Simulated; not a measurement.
# I2O2La2Ni, PBE +U: a self-consistent calculation at fixed positions

Program: an electronic-structure code (development build), plane waves with its own PAW datasets. The cell is a crystal's, with a point defect. It was generated, and needn't be a real material.

## Input

Lengths are in Å, energies in eV and positions fractional. Keys for the starting density, mixing and convergence are left out.

```yaml
crystal:
  lattice:
    - [4.445513, 0.036852, 0.026709]
    - [0.036852, 4.561436, -0.046646]
    - [0.044623, -0.077933, 7.549127]
  atoms:
    - { symbol: I, position: [0.936717, 0.461299, 0.6244] }
    - { symbol: I, position: [0.429962, 0.011891, 0.348285] }
    - { symbol: O, position: [0.004431, 0.013496, 0.999103] }
    - { symbol: O, position: [0.49887, 0.50589, 0.028189] }
    - { symbol: La, position: [0.042038, 0.543622, 0.196404] }
    - { symbol: La, position: [0.506215, 0.966973, 0.835919] }
    - { symbol: Ni, position: [0.502708, 0.461322, 0.499357], spin: 2.0 }
kpoints:
  mp_grid: { grid: [4, 4, 3], shift: [0.5, 0.0, 0.0] }
magnetization:
  spin_polarized: true
scf:
  occupations: { method: fermi_dirac }
  lower_state_search: "off"
hamiltonian:
  pseudopotentials: { kind: paw }
  xc: pbe
  hubbard:
    projectors: all-electron-ortho-atomic
    sites: [{ species: Ni, l: d, u: 5.97, j: 0.55 }]
total_charge: 2
basis:
  ecutwfc: 420
```

## Result

- Free energy: -34527.0084 eV per cell, -4932.4298 eV per atom (its zero depends on the PAW datasets)
- Energy extrapolated to zero smearing: -34526.9305 eV per cell
- Valence electrons: 84
- k-points at the start of the run: 24
- Spin: collinear
- Total spin moment of the cell: about 0.3 μB

Electrons near each atom are the smooth valence density's integral over a sphere (radii in Å: I 1.40, O 0.95, La 1.40, Ni 1.38). The spheres may overlap, only waves up to 11 Å⁻¹ are summed, and the values aren't ionic charges. The spin moments are the program's own, from other spheres that don't overlap.

| Atom | Electrons | Spin moment, μB |
|---|---|---|
| I 1 | 15.26 | -0.01 |
| I 2 | 15.14 | -0.02 |
| O 3 | 5.45 | -0.30 |
| O 4 | 5.47 | -0.23 |
| La 5 | 8.05 | 0.00 |
| La 6 | 7.94 | 0.00 |
| Ni 7 | 17.92 | 0.80 |

Eigenvalues of the Hubbard occupation matrices (spin up; spin down):

- Ni 7 3d: 0.95 0.96 0.97 0.98 0.99; 0.16 0.95 0.95 0.96 0.98

Long-wave Fourier components of the smooth valence density, as its integral over the cell times exp(-iG·r), in electrons:

| h k l | d, Å | Re | Im |
|---|---|---|---|
| 0 0 1 | 7.548 | -17.7 | -3.59 |
| 0 1 0 | 4.560 | -14.8 | -5.03 |
| 1 0 0 | 4.445 | -15.5 | -1.85 |
| 0 1 -1 | 3.939 | 15.3 | 14.4 |
| 0 1 1 | 3.868 | 18.8 | -0.17 |
| 1 0 1 | 3.851 | 3.23 | 6.65 |
| 1 0 -1 | 3.810 | 21.4 | -9.00 |
| 0 0 2 | 3.774 | 14.1 | -0.81 |
| 1 1 0 | 3.210 | -3.60 | -6.16 |
| 1 -1 0 | 3.157 | -5.32 | -8.96 |
| 1 1 -1 | 2.960 | -0.13 | 1.94 |
| 1 1 1 | 2.947 | 7.38 | 3.96 |
| 0 1 -2 | 2.937 | -13.4 | -30.5 |
| 1 -1 1 | 2.937 | 0.86 | 8.15 |

This state isn't known to be the ground state.
